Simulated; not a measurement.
# Ta2S8Bi2, a composed functional: a self-consistent calculation at fixed positions

Program: an electronic-structure code (development build), plane waves with its own PAW datasets. The cell is a known structure type with other elements put in, at an estimated volume. It was generated, and needn't be a real material.

## Input

Lengths are in Å, energies in eV and positions fractional. Keys for the starting density, mixing and convergence are left out.

```yaml
crystal:
  lattice:
    - [4.576408, 0.0, 0.0]
    - [2.288204, -8.610231, 0.0]
    - [0.0, 0.0, -6.539888]
  atoms:
    - { symbol: Ta, position: [0.4145, 0.171, 0.805] }
    - { symbol: Ta, position: [0.5855, 0.829, 0.305] }
    - { symbol: S, position: [0.331, 0.338, 0.129] }
    - { symbol: S, position: [0.669, 0.662, 0.629] }
    - { symbol: S, position: [0.304, 0.392, 0.592] }
    - { symbol: S, position: [0.696, 0.608, 0.092] }
    - { symbol: S, position: [0.915, 0.17, 0.75] }
    - { symbol: S, position: [0.085, 0.83, 0.25] }
    - { symbol: S, position: [0.47, 0.06, 0.468] }
    - { symbol: S, position: [0.53, 0.94, 0.968] }
    - { symbol: Bi, position: [0.1699, 0.6602, 0.843] }
    - { symbol: Bi, position: [0.8301, 0.3398, 0.343] }
kpoints:
  mp_grid: { grid: [4, 2, 3], shift: [0.0, 0.5, 0.5] }
magnetization:
  spin_polarized: false
scf:
  occupations: { method: fermi_dirac }
  lower_state_search: "off"
hamiltonian:
  pseudopotentials: { kind: paw }
  xc: { exchange: r2scan, correlation: pbesol }
basis:
  ecutwfc: 500
```

## Result

- Free energy: -52039.4414 eV per cell, -4336.6201 eV per atom (its zero depends on the PAW datasets)
- Energy extrapolated to zero smearing: -52039.4253 eV per cell
- Valence electrons: 104
- k-points at the start of the run: 8
- Spin: not polarised

Electrons near each atom are the smooth valence density's integral over a sphere (radii in Å: Ta 1.40, S 1.32, Bi 1.40). The spheres may overlap, only waves up to 11 Å⁻¹ are summed, and the values aren't ionic charges.

| Atom | Electrons |
|---|---|
| Ta 1 | 11.46 |
| Ta 2 | 11.46 |
| S 3 | 5.41 |
| S 4 | 5.41 |
| S 5 | 5.50 |
| S 6 | 5.50 |
| S 7 | 5.62 |
| S 8 | 5.62 |
| S 9 | 5.60 |
| S 10 | 5.60 |
| Bi 11 | 12.56 |
| Bi 12 | 12.56 |

Long-wave Fourier components of the smooth valence density, as its integral over the cell times exp(-iG·r), in electrons:

| h k l | d, Å | Re | Im |
|---|---|---|---|
| 0 1 0 | 8.610 | -2.14 | 0.00 |
| 0 1 1 | 5.208 | 5.01 | 7.61 |
| 0 1 -1 | 5.208 | -5.01 | 7.61 |
| 1 0 0 | 4.423 | -13.2 | 0.00 |
| 1 1 0 | 4.423 | -13.2 | 0.00 |
| 0 2 0 | 4.305 | -18.9 | 0.00 |
| 1 0 1 | 3.664 | 16.5 | -9.20 |
| 1 0 -1 | 3.664 | -16.5 | -9.20 |
| 1 1 1 | 3.664 | -16.5 | 9.20 |
| 1 1 -1 | 3.664 | 16.5 | 9.20 |
| 0 2 1 | 3.596 | 31.6 | -10.5 |
| 0 2 -1 | 3.596 | -31.6 | -10.5 |
| 1 2 0 | 3.578 | -11.0 | 0.00 |
| 1 -1 0 | 3.578 | -11.0 | 0.00 |

This state isn't known to be the ground state.
